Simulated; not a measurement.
# Cr8Ti4, PBE: a self-consistent calculation at fixed positions

Program: an electronic-structure code (development build), plane waves with its own PAW datasets. The cell is strained, with displaced atoms. It was generated, and needn't be a real material.

## Input

Lengths are in Å, energies in eV and positions fractional. Keys for the starting density, mixing and convergence are left out.

```yaml
crystal:
  lattice:
    - [5.098186, 0.0318, -0.011394]
    - [-2.521553, 4.341673, -0.03246]
    - [-0.018494, -0.071514, 8.016776]
  atoms:
    - { symbol: Cr, position: [0.834017, 0.638725, 0.240807] }
    - { symbol: Cr, position: [0.174347, 0.829143, 0.755] }
    - { symbol: Cr, position: [0.33933, 0.188467, 0.219598] }
    - { symbol: Cr, position: [0.16945, 0.337717, 0.746806] }
    - { symbol: Cr, position: [0.81413, 0.167871, 0.255477] }
    - { symbol: Cr, position: [0.671755, 0.869938, 0.756777] }
    - { symbol: Cr, position: [0.049332, 0.018359, 0.004983] }
    - { symbol: Cr, position: [0.035108, 0.976185, 0.48011] }
    - { symbol: Ti, position: [0.309804, 0.636164, 0.069904] }
    - { symbol: Ti, position: [0.696479, 0.348696, 0.557372] }
    - { symbol: Ti, position: [0.291185, 0.625175, 0.458542] }
    - { symbol: Ti, position: [0.672985, 0.346806, 0.933116] }
kpoints:
  mp_grid: { grid: [4, 4, 3], shift: [0.5, 0.0, 0.5] }
magnetization:
  spin_polarized: false
scf:
  occupations: { method: fermi_dirac }
  lower_state_search: "off"
hamiltonian:
  pseudopotentials: { kind: paw }
  xc: pbe
basis:
  ecutwfc: 420
```

## Result

- Free energy: -37019.4124 eV per cell, -3084.9510 eV per atom (its zero depends on the PAW datasets)
- Energy extrapolated to zero smearing: -37019.2017 eV per cell
- Valence electrons: 160
- k-points at the start of the run: 24
- Spin: not polarised

Electrons near each atom are the smooth valence density's integral over a sphere (radii in Å: Cr 1.40, Ti 1.40). The spheres may overlap, only waves up to 11 Å⁻¹ are summed, and the values aren't ionic charges.

| Atom | Electrons |
|---|---|
| Cr 1 | 13.76 |
| Cr 2 | 13.70 |
| Cr 3 | 13.93 |
| Cr 4 | 13.66 |
| Cr 5 | 13.62 |
| Cr 6 | 13.52 |
| Cr 7 | 13.89 |
| Cr 8 | 13.59 |
| Ti 9 | 10.85 |
| Ti 10 | 10.82 |
| Ti 11 | 10.86 |
| Ti 12 | 10.84 |

Long-wave Fourier components of the smooth valence density, as its integral over the cell times exp(-iG·r), in electrons:

| h k l | d, Å | Re | Im |
|---|---|---|---|
| 0 0 1 | 8.016 | 2.68 | -0.94 |
| 1 0 0 | 4.424 | 18.6 | -6.07 |
| 1 -1 0 | 4.376 | 9.73 | -5.58 |
| 0 1 0 | 4.357 | 9.20 | -4.36 |
| 0 0 2 | 4.008 | -17.6 | -3.10 |
| 1 0 -1 | 3.894 | -11.0 | -0.77 |
| 0 1 -1 | 3.857 | 11.2 | -6.12 |
| 1 0 1 | 3.853 | 4.82 | -3.40 |
| 1 -1 1 | 3.849 | -6.99 | -4.28 |
| 1 -1 -1 | 3.833 | 14.4 | 1.30 |
| 0 1 1 | 3.800 | -7.38 | 0.00 |
| 1 0 -2 | 2.989 | 7.07 | -10.0 |
| 0 1 -2 | 2.976 | -1.44 | -1.37 |
| 1 -1 2 | 2.963 | 1.27 | -5.59 |

This state isn't known to be the ground state.
